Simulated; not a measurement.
# PrSb, PBE: a self-consistent calculation at fixed positions

Program: an electronic-structure code (development build), plane waves with its own PAW datasets. The cell is a known structure type with other elements put in, then strained and with its atoms displaced. It was generated, and needn't be a real material.

## Input

Lengths are in Å, energies in eV and positions fractional. Keys for the starting density, mixing and convergence are left out.

```yaml
crystal:
  lattice:
    - [0.027406, 3.091723, 3.101679]
    - [3.082753, -0.018775, 3.147861]
    - [3.024707, 3.079858, 0.039271]
  atoms:
    - { symbol: Pr, position: [0.95943, 0.024662, 0.006326] }
    - { symbol: Sb, position: [0.484629, 0.493743, 0.497577] }
kpoints:
  mp_grid: { grid: [5, 5, 5], shift: [0.0, 0.0, 0.0] }
magnetization:
  spin_polarized: false
scf:
  occupations: { method: tetrahedron }
  lower_state_search: "off"
hamiltonian:
  pseudopotentials: { kind: paw }
  xc: pbe
basis:
  ecutwfc: 420
```

## Result

- Free energy: -13420.3156 eV per cell, -6710.1578 eV per atom (its zero depends on the PAW datasets)
- Valence electrons: 28
- k-points at the start of the run: 63
- Spin: not polarised

Electrons near each atom are the smooth valence density's integral over a sphere (radii in Å: Pr 1.40, Sb 1.40). The spheres may overlap, only waves up to 11 Å⁻¹ are summed, and the values aren't ionic charges.

| Atom | Electrons |
|---|---|
| Pr 1 | 10.46 |
| Sb 2 | 13.34 |

Long-wave Fourier components of the smooth valence density, as its integral over the cell times exp(-iG·r), in electrons:

| h k l | d, Å | Re | Im |
|---|---|---|---|
| 0 1 0 | 3.604 | -3.34 | -1.49 |
| 1 1 1 | 3.574 | -3.16 | -1.13 |
| 1 0 0 | 3.532 | -3.45 | 0.76 |
| 0 0 1 | 3.514 | -3.28 | -0.43 |
| 1 1 0 | 3.104 | 14.9 | 1.82 |
| 1 0 1 | 3.095 | 14.7 | 2.25 |
| 0 1 1 | 3.039 | 14.5 | -0.59 |
| 1 2 1 | 2.202 | 9.53 | 0.94 |
| 0 1 -1 | 2.194 | 9.60 | -0.20 |
| 2 1 1 | 2.190 | 9.24 | 2.55 |
| 1 -1 0 | 2.179 | 9.24 | 1.59 |
| 1 1 2 | 2.158 | 9.27 | 1.12 |
| 1 0 -1 | 2.142 | 9.11 | 1.37 |
| 1 2 0 | 1.885 | -3.29 | -1.07 |

This state isn't known to be the ground state.
